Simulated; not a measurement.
# ZnF6Sn, LDA: a self-consistent calculation at fixed positions

Program: an electronic-structure code (development build), plane waves with its own PAW datasets. The cell is a slab in vacuum. It was generated, and needn't be a real material.

## Input

Lengths are in Å, energies in eV and positions fractional. Keys for the starting density, mixing and convergence are left out.

```yaml
crystal:
  lattice:
    - [5.5224, 0.0, 0.0]
    - [2.450988, -4.589156, 0.0]
    - [0.0, 0.0, 17.7216662]
  atoms:
    - { symbol: Zn, position: [0.316967, 0.285316, 0.52480926] }
    - { symbol: F, position: [0.073681, 0.828716, 0.50271493] }
    - { symbol: F, position: [0.210777, 0.152372, 0.41163263] }
    - { symbol: F, position: [0.982612, 0.285372, 0.59940499] }
    - { symbol: F, position: [0.535927, 0.787919, 0.54363665] }
    - { symbol: F, position: [0.726435, 0.789858, 0.40059501] }
    - { symbol: F, position: [0.656845, 0.308273, 0.44499743] }
    - { symbol: Sn, position: [0.989768, 0.956005, 0.40648755] }
kpoints:
  mp_grid: { grid: [4, 4, 1], shift: [0.0, 0.0, 0.0] }
magnetization:
  spin_polarized: false
scf:
  occupations: { method: fermi_dirac }
hamiltonian:
  pseudopotentials: { kind: paw }
  xc: lda
basis:
  ecutwfc: 420
efield:
  axis: 3
  dipole_correction: true
```

## Result

- Free energy: -13881.4584 eV per cell, -1735.1823 eV per atom (its zero depends on the PAW datasets)
- Energy extrapolated to zero smearing: -13881.3505 eV per cell
- Valence electrons: 68
- k-points at the start of the run: 10
- Spin: not polarised

Electrons near each atom are the smooth valence density's integral over a sphere (radii in Å: Zn 1.40, F 0.96, Sn 1.40). The spheres may overlap, only waves up to 11 Å⁻¹ are summed, and the values aren't ionic charges.

| Atom | Electrons |
|---|---|
| Zn 1 | 10.52 |
| F 2 | 6.73 |
| F 3 | 6.67 |
| F 4 | 6.44 |
| F 5 | 6.46 |
| F 6 | 6.60 |
| F 7 | 6.64 |
| Sn 8 | 12.88 |

Long-wave Fourier components of the smooth valence density, as the integral over the cell of the density times exp(-iG·r), in electrons:

| h k l | d, Å | Re | Im |
|---|---|---|---|
| 0 0 1 | 17.722 | -60.5 | -9.62 |
| 0 0 2 | 8.861 | 40.9 | 14.9 |
| 0 0 3 | 5.907 | -17.0 | -13.8 |
| 1 0 0 | 4.871 | 9.51 | -3.43 |
| 1 0 1 | 4.697 | -3.57 | 0.89 |
| 1 0 -1 | 4.697 | -10.1 | 7.49 |
| 1 1 0 | 4.589 | -0.84 | -1.98 |
| 0 1 0 | 4.589 | 14.0 | -5.98 |
| 1 1 1 | 4.443 | 5.18 | -3.11 |
| 1 1 -1 | 4.443 | -3.85 | 4.51 |
| 0 1 1 | 4.443 | -8.00 | -2.77 |
| 0 1 -1 | 4.443 | -15.4 | 13.6 |
| 0 0 4 | 4.430 | -2.94 | 6.87 |
| 1 0 2 | 4.269 | -5.56 | -0.34 |

This state isn't known to be the ground state.
